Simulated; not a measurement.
# Co8Ga4V4, r2SCAN: a self-consistent calculation at fixed positions

Program: an electronic-structure code (development build), plane waves with its own PAW datasets. The cell is a known structure type with other elements put in, at an estimated volume. It was generated, and needn't be a real material.

## Input

Lengths are in Å, energies in eV and positions fractional. Keys for the starting density, mixing and convergence are left out.

```yaml
crystal:
  lattice:
    - [5.320464, 0.0, 0.0]
    - [0.0, 5.320464, 0.0]
    - [0.0, 0.0, 6.752219]
  atoms:
    - { symbol: Co, position: [0.0, 0.5, 0.0] }
    - { symbol: Co, position: [0.0, 0.5, 0.5] }
    - { symbol: Co, position: [0.5, 0.0, 0.0] }
    - { symbol: Co, position: [0.5, 0.0, 0.5] }
    - { symbol: Ga, position: [0.25, 0.25, 0.25] }
    - { symbol: Ga, position: [0.25, 0.75, 0.75] }
    - { symbol: Ga, position: [0.75, 0.75, 0.25] }
    - { symbol: Ga, position: [0.75, 0.25, 0.75] }
    - { symbol: V, position: [0.25, 0.25, 0.75] }
    - { symbol: V, position: [0.25, 0.75, 0.25] }
    - { symbol: V, position: [0.75, 0.75, 0.75] }
    - { symbol: V, position: [0.75, 0.25, 0.25] }
    - { symbol: Co, position: [0.0, 0.0, 0.0] }
    - { symbol: Co, position: [0.5, 0.5, 0.5] }
    - { symbol: Co, position: [0.5, 0.5, 0.0] }
    - { symbol: Co, position: [0.0, 0.0, 0.5] }
kpoints:
  mp_grid: { grid: [4, 4, 3], shift: [0.0, 0.0, 0.5] }
magnetization:
  spin_polarized: false
scf:
  occupations: { method: fermi_dirac }
  lower_state_search: "off"
hamiltonian:
  pseudopotentials: { kind: paw }
  xc: r2scan
basis:
  ecutwfc: 500
```

## Result

- Free energy: -67884.9551 eV per cell, -4242.8097 eV per atom (its zero depends on the PAW datasets)
- Energy extrapolated to zero smearing: -67884.7908 eV per cell
- Valence electrons: 240
- k-points at the start of the run: 12
- Spin: not polarised

Electrons near each atom are the smooth valence density's integral over a sphere (radii in Å: Co 1.39, Ga 1.40, V 1.40). The spheres may overlap, only waves up to 11 Å⁻¹ are summed, and the values aren't ionic charges.

| Atom | Electrons |
|---|---|
| Co 1 | 17.07 |
| Co 2 | 17.07 |
| Co 3 | 17.07 |
| Co 4 | 17.07 |
| Ga 5 | 12.61 |
| Ga 6 | 12.61 |
| Ga 7 | 12.61 |
| Ga 8 | 12.61 |
| V 9 | 12.47 |
| V 10 | 12.47 |
| V 11 | 12.47 |
| V 12 | 12.47 |
| Co 13 | 17.07 |
| Co 14 | 17.07 |
| Co 15 | 17.07 |
| Co 16 | 17.07 |

Long-wave Fourier components of the smooth valence density, as the integral over the cell of the density times exp(-iG·r), in electrons:

| h k l | d, Å | Re | Im |
|---|---|---|---|
| 0 0 2 | 3.376 | 32.1 | 0.00 |
| 1 1 1 | 3.286 | 0.00 | 2.80 |
| 1 1 -1 | 3.286 | 0.00 | -2.80 |
| 1 -1 1 | 3.286 | 0.00 | -2.80 |
| 1 -1 -1 | 3.286 | 0.00 | 2.80 |
| 0 2 0 | 2.660 | 30.5 | 0.00 |
| 2 0 0 | 2.660 | 30.5 | 0.00 |
| 0 2 2 | 2.090 | 132 | 0.00 |
| 0 2 -2 | 2.090 | 132 | 0.00 |
| 2 0 2 | 2.090 | 132 | 0.00 |
| 2 0 -2 | 2.090 | 132 | 0.00 |
| 1 1 3 | 1.931 | 0.00 | -5.39 |
| 1 1 -3 | 1.931 | 0.00 | 5.39 |

This state isn't known to be the ground state. Spin polarisation was switched off, and a magnetic state may lie much lower.
